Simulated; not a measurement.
# Cd4Sb4Ca2, PBE: a self-consistent calculation at fixed positions

Program: an electronic-structure code (development build), plane waves with its own PAW datasets. The cell is strained, with displaced atoms. It was generated, and needn't be a real material.

## Input

Lengths are in Å, energies in eV and positions fractional. Keys for the starting density, mixing and convergence are left out.

```yaml
crystal:
  lattice:
    - [7.033645, 3.883538, -0.020065]
    - [-2.510705, 4.171329, 0.017469]
    - [2.230803, 4.04269, 7.849652]
  atoms:
    - { symbol: Cd, position: [0.370387, 0.650317, 0.592189] }
    - { symbol: Cd, position: [0.85095, 0.173276, 0.6333] }
    - { symbol: Cd, position: [0.172875, 0.762718, 0.352374] }
    - { symbol: Cd, position: [0.596678, 0.291181, 0.443602] }
    - { symbol: Sb, position: [0.044918, 0.407621, 0.223553] }
    - { symbol: Sb, position: [0.493452, 0.765596, 0.26709] }
    - { symbol: Sb, position: [0.404872, 0.09898, 0.808191] }
    - { symbol: Sb, position: [0.897132, 0.60645, 0.775305] }
    - { symbol: Ca, position: [0.971, 0.028335, 0.029935] }
    - { symbol: Ca, position: [0.483189, 0.438379, 0.046195] }
kpoints:
  mp_grid: { grid: [3, 4, 3], shift: [0.5, 0.5, 0.0] }
magnetization:
  spin_polarized: false
scf:
  occupations: { method: fermi_dirac }
  lower_state_search: "off"
hamiltonian:
  pseudopotentials: { kind: paw }
  xc: pbe
basis:
  ecutwfc: 420
```

## Result

- Free energy: -62591.1855 eV per cell, -6259.1185 eV per atom (its zero depends on the PAW datasets)
- Energy extrapolated to zero smearing: -62591.1758 eV per cell
- Valence electrons: 160
- k-points at the start of the run: 18
- Spin: not polarised

Electrons near each atom are the smooth valence density's integral over a sphere (radii in Å: Cd 1.40, Sb 1.40, Ca 1.40). The spheres may overlap, only waves up to 11 Å⁻¹ are summed, and the values aren't ionic charges.

| Atom | Electrons |
|---|---|
| Cd 1 | 18.75 |
| Cd 2 | 18.66 |
| Cd 3 | 18.91 |
| Cd 4 | 18.70 |
| Sb 5 | 13.17 |
| Sb 6 | 13.47 |
| Sb 7 | 13.10 |
| Sb 8 | 13.13 |
| Ca 9 | 8.36 |
| Ca 10 | 8.44 |

Long-wave Fourier components of the smooth valence density, as its integral over the cell times exp(-iG·r), in electrons:

| h k l | d, Å | Re | Im |
|---|---|---|---|
| 0 0 1 | 7.851 | -31.7 | -2.22 |
| 1 0 0 | 7.162 | -9.22 | -7.46 |
| 1 0 1 | 7.135 | -4.53 | 1.12 |
| 0 1 1 | 4.657 | 21.6 | 5.93 |
| 0 1 0 | 4.638 | -13.0 | 0.83 |
| 1 0 -1 | 4.394 | 28.1 | -1.18 |
| 1 0 2 | 4.375 | -6.74 | -1.65 |
| 1 -1 0 | 4.231 | -31.4 | 5.27 |
| 1 1 1 | 4.094 | -40.8 | -14.9 |
| 2 0 1 | 4.014 | -40.0 | -8.84 |
| 0 0 2 | 3.925 | -15.2 | -1.50 |
| 1 -1 -1 | 3.738 | 21.2 | -12.6 |
| 1 -1 1 | 3.711 | 36.0 | -2.97 |
| 1 1 2 | 3.635 | 33.7 | 0.06 |

This state isn't known to be the ground state.
